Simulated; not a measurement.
# Co6Tm8, PBE: a self-consistent calculation at fixed positions

Program: an electronic-structure code (development build), plane waves with its own PAW datasets. The cell is a known structure type with other elements put in, then strained and with its atoms displaced. It was generated, and needn't be a real material.

## Input

Lengths are in Å, energies in eV and positions fractional. Keys for the starting density, mixing and convergence are left out.

```yaml
crystal:
  lattice:
    - [-4.083459, 4.214023, 4.048029]
    - [4.171029, -4.212823, 4.134399]
    - [4.084606, 4.21397, -4.046829]
  atoms:
    - { symbol: Co, position: [0.258124, 0.62852, 0.374806] }
    - { symbol: Co, position: [0.411042, 0.259115, 0.642618] }
    - { symbol: Co, position: [0.73191, 0.846297, 0.095535] }
    - { symbol: Co, position: [0.135923, 0.759511, 0.886359] }
    - { symbol: Co, position: [0.648545, 0.39713, 0.265372] }
    - { symbol: Co, position: [0.855634, 0.120447, 0.734241] }
    - { symbol: Tm, position: [0.11237, 0.099564, 0.087858] }
    - { symbol: Tm, position: [0.902615, 0.518005, 0.005675] }
    - { symbol: Tm, position: [0.502469, 0.003246, 0.395572] }
    - { symbol: Tm, position: [0.987455, 0.892821, 0.498498] }
    - { symbol: Tm, position: [0.39313, 0.524865, 0.010567] }
    - { symbol: Tm, position: [0.611339, 0.61699, 0.624776] }
    - { symbol: Tm, position: [0.982846, 0.401087, 0.498692] }
    - { symbol: Tm, position: [0.497607, 0.008658, 0.893556] }
kpoints:
  mp_grid: { grid: [3, 3, 3], shift: [0.5, 0.0, 0.5] }
magnetization:
  spin_polarized: false
scf:
  occupations: { method: fermi_dirac }
  lower_state_search: "off"
hamiltonian:
  pseudopotentials: { kind: paw }
  xc: pbe
basis:
  ecutwfc: 420
```

## Result

- Free energy: -134045.0965 eV per cell, -9574.6497 eV per atom (its zero depends on the PAW datasets)
- Energy extrapolated to zero smearing: -134043.4928 eV per cell
- Valence electrons: 286
- k-points at the start of the run: 14
- Spin: not polarised

Electrons near each atom are the smooth valence density's integral over a sphere (radii in Å: Co 1.39, Tm 1.40). The spheres may overlap, only waves up to 11 Å⁻¹ are summed, and the values aren't ionic charges.

| Atom | Electrons |
|---|---|
| Co 1 | 16.65 |
| Co 2 | 16.61 |
| Co 3 | 16.71 |
| Co 4 | 16.83 |
| Co 5 | 16.68 |
| Co 6 | 16.68 |
| Tm 7 | 21.02 |
| Tm 8 | 21.09 |
| Tm 9 | 21.17 |
| Tm 10 | 21.00 |
| Tm 11 | 21.06 |
| Tm 12 | 21.08 |
| Tm 13 | 21.09 |
| Tm 14 | 21.05 |

Long-wave Fourier components of the smooth valence density, as its integral over the cell times exp(-iG·r), in electrons:

| h k l | d, Å | Re | Im |
|---|---|---|---|
| 0 0 1 | 5.898 | 3.57 | 4.03 |
| 1 -1 0 | 5.896 | -5.07 | -4.48 |
| 0 1 0 | 5.873 | -1.89 | 10.6 |
| 1 0 0 | 5.871 | -4.79 | 7.49 |
| 0 1 -1 | 5.869 | -2.17 | 1.24 |
| 1 0 -1 | 5.750 | 3.72 | -5.65 |
| 1 -1 1 | 4.214 | 5.27 | 2.40 |
| 1 -1 -1 | 4.127 | 5.43 | -2.27 |
| 1 1 -1 | 4.090 | 1.82 | -5.18 |
| 1 0 1 | 3.425 | -2.76 | -7.66 |
| 1 -2 1 | 3.423 | -1.21 | -8.16 |
| 0 1 1 | 3.401 | 4.91 | 17.9 |
| 1 -2 0 | 3.400 | 7.89 | -4.85 |
| 2 -1 0 | 3.399 | 0.41 | 3.95 |

This state isn't known to be the ground state.
